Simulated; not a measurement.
# CuO6TeBa2, r2SCAN: a self-consistent calculation at fixed positions

Program: an electronic-structure code (development build), plane waves with its own PAW datasets. The cell is a slab in vacuum. It was generated, and needn't be a real material.

## Input

Lengths are in Å, energies in eV and positions fractional. Keys for the starting density, mixing and convergence are left out.

```yaml
crystal:
  lattice:
    - [5.924167, 0.0, 0.0]
    - [2.729841, 4.937106, 0.0]
    - [0.0, 0.0, 20.51237672]
  atoms:
    - { symbol: Cu, position: [0.958492, 0.960545, 0.41438397] }
    - { symbol: O, position: [0.114762, 0.132581, 0.47753399] }
    - { symbol: O, position: [0.425321, 0.976041, 0.58561604] }
    - { symbol: O, position: [0.41252, 0.486989, 0.58161748] }
    - { symbol: O, position: [0.109338, 0.62927, 0.47120451] }
    - { symbol: Te, position: [0.254987, 0.316513, 0.53025457] }
    - { symbol: O, position: [0.564514, 0.147272, 0.4804137] }
    - { symbol: O, position: [0.973662, 0.449174, 0.57851858] }
    - { symbol: Ba, position: [0.613866, 0.625944, 0.47442119] }
    - { symbol: Ba, position: [0.932666, 0.963095, 0.58385517] }
kpoints:
  mp_grid: { grid: [4, 4, 1], shift: [0.5, 0.0, 0.0] }
magnetization:
  spin_polarized: true
scf:
  occupations: { method: fermi_dirac }
hamiltonian:
  pseudopotentials: { kind: paw }
  xc: r2scan
efield:
  axis: 3
  dipole_correction: true
basis:
  ecutwfc: 500
```

## Result

- Free energy: -28965.5439 eV per cell, -2896.5544 eV per atom (its zero depends on the PAW datasets)
- Energy extrapolated to zero smearing: -28965.4789 eV per cell
- Valence electrons: 91
- k-points at the start of the run: 8
- Spin: collinear
- Total spin moment of the cell: about 1.0 μB

Electrons near each atom are the smooth valence density's integral over a sphere (radii in Å: Cu 1.40, O 0.95, Te 1.40, Ba 1.40). The spheres may overlap, only waves up to 11 Å⁻¹ are summed, and the values aren't ionic charges. The spin moments are the program's own, from other spheres that don't overlap.

| Atom | Electrons | Spin moment, μB |
|---|---|---|
| Cu 1 | 18.21 | 0.14 |
| O 2 | 5.73 | 0.06 |
| O 3 | 5.55 | 0.42 |
| O 4 | 5.65 | 0.20 |
| O 5 | 5.73 | 0.06 |
| Te 6 | 15.52 | 0.00 |
| O 7 | 5.73 | 0.02 |
| O 8 | 5.84 | 0.01 |
| Ba 9 | 7.35 | 0.00 |
| Ba 10 | 7.34 | 0.00 |

Long-wave Fourier components of the smooth valence density, as its integral over the cell times exp(-iG·r), in electrons:

| h k l | d, Å | Re | Im |
|---|---|---|---|
| 0 0 1 | 20.512 | -83.1 | 2.91 |
| 0 0 2 | 10.256 | 61.8 | -4.39 |
| 0 0 3 | 6.838 | -34.0 | 3.75 |
| 1 0 0 | 5.184 | 16.2 | -10.9 |
| 0 0 4 | 5.128 | 7.65 | -1.39 |
| 1 0 1 | 5.026 | -8.41 | 3.06 |
| 1 0 -1 | 5.026 | -19.0 | 18.7 |
| 1 1 0 | 4.974 | 2.38 | 14.0 |
| 0 1 0 | 4.937 | 10.9 | -7.14 |
| 1 1 1 | 4.834 | 2.02 | -22.0 |
| 1 1 -1 | 4.834 | -3.07 | -3.12 |
| 0 1 1 | 4.800 | -4.10 | -0.74 |
| 0 1 -1 | 4.800 | -12.9 | 15.9 |
| 1 0 2 | 4.627 | -2.32 | 2.55 |

This state isn't known to be the ground state.
